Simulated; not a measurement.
# OH, a composed functional: a self-consistent calculation at fixed positions

Program: an electronic-structure code (development build), plane waves with its own PAW datasets. The system is an isolated atom, molecule or cluster in a periodic box.

## Input

Lengths are in Å, energies in eV and positions fractional. Keys for the starting density, mixing and convergence are left out.

```yaml
crystal:
  lattice:
    - [8.508346, 0.0, 0.0]
    - [0.0, 8.902225, 0.0]
    - [0.0, 0.0, 9.002389]
  atoms:
    - { symbol: O, position: [0.493697298, 0.525343987, 0.457529491], spin: 1.0 }
    - { symbol: H, position: [0.506302702, 0.474656013, 0.542470509] }
kpoints:
  mp_grid: { grid: [1, 1, 1], shift: [0.0, 0.0, 0.0] }
magnetization:
  spin_polarized: true
scf:
  occupations: { method: fermi_dirac }
hamiltonian:
  pseudopotentials: { kind: paw }
  xc: { exchange: slater, correlation: vwn5 }
basis:
  ecutwfc: 420
```

## Result

- Free energy: -566.9027 eV per cell, -283.4513 eV per atom (its zero depends on the PAW datasets)
- Energy extrapolated to zero smearing: -566.8334 eV per cell
- Valence electrons: 7
- k-points at the start of the run: 1
- Spin: collinear
- Total spin moment of the cell: about 1.0 μB

Electrons near each atom are the smooth valence density's integral over a sphere (radii in Å: O 0.95, H 0.66). The spheres may overlap, only waves up to 11 Å⁻¹ are summed, and the values aren't ionic charges. The spin moments are the program's own, from other spheres that don't overlap.

| Atom | Electrons | Spin moment, μB |
|---|---|---|
| O 1 | 5.55 | 0.27 |
| H 2 | 1.26 | 0.00 |

Long-wave Fourier components of the smooth valence density, as its integral over the cell times exp(-iG·r), in electrons:

| h k l | d, Å | Re | Im |
|---|---|---|---|
| 0 0 1 | 9.002 | -6.46 | -1.45 |
| 0 1 0 | 8.902 | -6.61 | 0.87 |
| 1 0 0 | 8.508 | -6.65 | -0.22 |
| 0 1 1 | 6.330 | 6.37 | 0.56 |
| 0 1 -1 | 6.330 | 5.85 | -2.17 |
| 1 0 1 | 6.184 | 6.09 | 1.58 |
| 1 0 -1 | 6.184 | 6.22 | -1.18 |
| 1 1 0 | 6.151 | 6.33 | -0.62 |
| 1 -1 0 | 6.151 | 6.25 | 1.03 |
| 1 1 1 | 5.079 | -6.05 | -0.73 |
| 1 1 -1 | 5.079 | -5.67 | 1.88 |
| 1 -1 1 | 5.079 | -5.48 | -2.24 |
| 1 -1 -1 | 5.079 | -6.10 | 0.34 |
| 0 0 2 | 4.501 | 5.10 | 2.45 |

This state isn't known to be the ground state.
